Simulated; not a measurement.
# Ni4Sb4S4, PBE: a self-consistent calculation at fixed positions

Program: an electronic-structure code (development build), plane waves with its own PAW datasets. The cell is a known structure type with other elements put in, at an estimated volume. It was generated, and needn't be a real material.

## Input

Lengths are in Å, energies in eV and positions fractional. Keys for the starting density, mixing and convergence are left out.

```yaml
crystal:
  lattice:
    - [5.861336, 0.0, 0.0]
    - [0.0, 5.861336, 0.0]
    - [0.0, 0.0, 5.861336]
  atoms:
    - { symbol: Ni, position: [0.0001, 0.0001, 0.0001] }
    - { symbol: Ni, position: [0.4999, 0.9999, 0.5001] }
    - { symbol: Ni, position: [0.5001, 0.4999, 0.9999] }
    - { symbol: Ni, position: [0.9999, 0.5001, 0.4999] }
    - { symbol: Sb, position: [0.6208, 0.6208, 0.6208] }
    - { symbol: Sb, position: [0.8792, 0.3792, 0.1208] }
    - { symbol: Sb, position: [0.1208, 0.8792, 0.3792] }
    - { symbol: Sb, position: [0.3792, 0.1208, 0.8792] }
    - { symbol: S, position: [0.3789, 0.3789, 0.3789] }
    - { symbol: S, position: [0.1211, 0.6211, 0.8789] }
    - { symbol: S, position: [0.8789, 0.1211, 0.6211] }
    - { symbol: S, position: [0.6211, 0.8789, 0.1211] }
kpoints:
  mp_grid: { grid: [3, 3, 3], shift: [0.0, 0.0, 0.0] }
magnetization:
  spin_polarized: false
scf:
  occupations: { method: fermi_dirac }
  lower_state_search: "off"
hamiltonian:
  pseudopotentials: { kind: paw }
  xc: pbe
basis:
  ecutwfc: 420
```

## Result

- Free energy: -52907.9280 eV per cell, -4408.9940 eV per atom (its zero depends on the PAW datasets)
- Energy extrapolated to zero smearing: -52907.8356 eV per cell
- Valence electrons: 156
- k-points at the start of the run: 4
- Spin: not polarised

Electrons near each atom are the smooth valence density's integral over a sphere (radii in Å: Ni 1.38, Sb 1.40, S 1.32). The spheres may overlap, only waves up to 11 Å⁻¹ are summed, and the values aren't ionic charges.

| Atom | Electrons |
|---|---|
| Ni 1 | 18.01 |
| Ni 2 | 18.01 |
| Ni 3 | 18.01 |
| Ni 4 | 18.01 |
| Sb 5 | 13.26 |
| Sb 6 | 13.26 |
| Sb 7 | 13.26 |
| Sb 8 | 13.26 |
| S 9 | 5.41 |
| S 10 | 5.41 |
| S 11 | 5.41 |
| S 12 | 5.41 |

Long-wave Fourier components of the smooth valence density, as its integral over the cell times exp(-iG·r), in electrons:

| h k l | d, Å | Re | Im |
|---|---|---|---|
| 0 1 1 | 4.145 | 0.00 | -14.3 |
| 0 1 -1 | 4.145 | 0.00 | -14.3 |
| 1 0 1 | 4.145 | 0.00 | -14.3 |
| 1 0 -1 | 4.145 | 0.00 | 14.3 |
| 1 1 0 | 4.145 | 0.00 | -14.3 |
| 1 -1 0 | 4.145 | 0.00 | -14.3 |
| 1 1 1 | 3.384 | 38.0 | -8.54 |
| 1 1 -1 | 3.384 | 38.0 | 8.54 |
| 1 -1 1 | 3.384 | 38.0 | 8.54 |
| 1 -1 -1 | 3.384 | 38.0 | -8.54 |
| 0 0 2 | 2.931 | 56.2 | 0.00 |
| 0 2 0 | 2.931 | 56.2 | 0.00 |
| 2 0 0 | 2.931 | 56.2 | 0.00 |
| 0 1 2 | 2.621 | 0.00 | 16.6 |

This state isn't known to be the ground state.
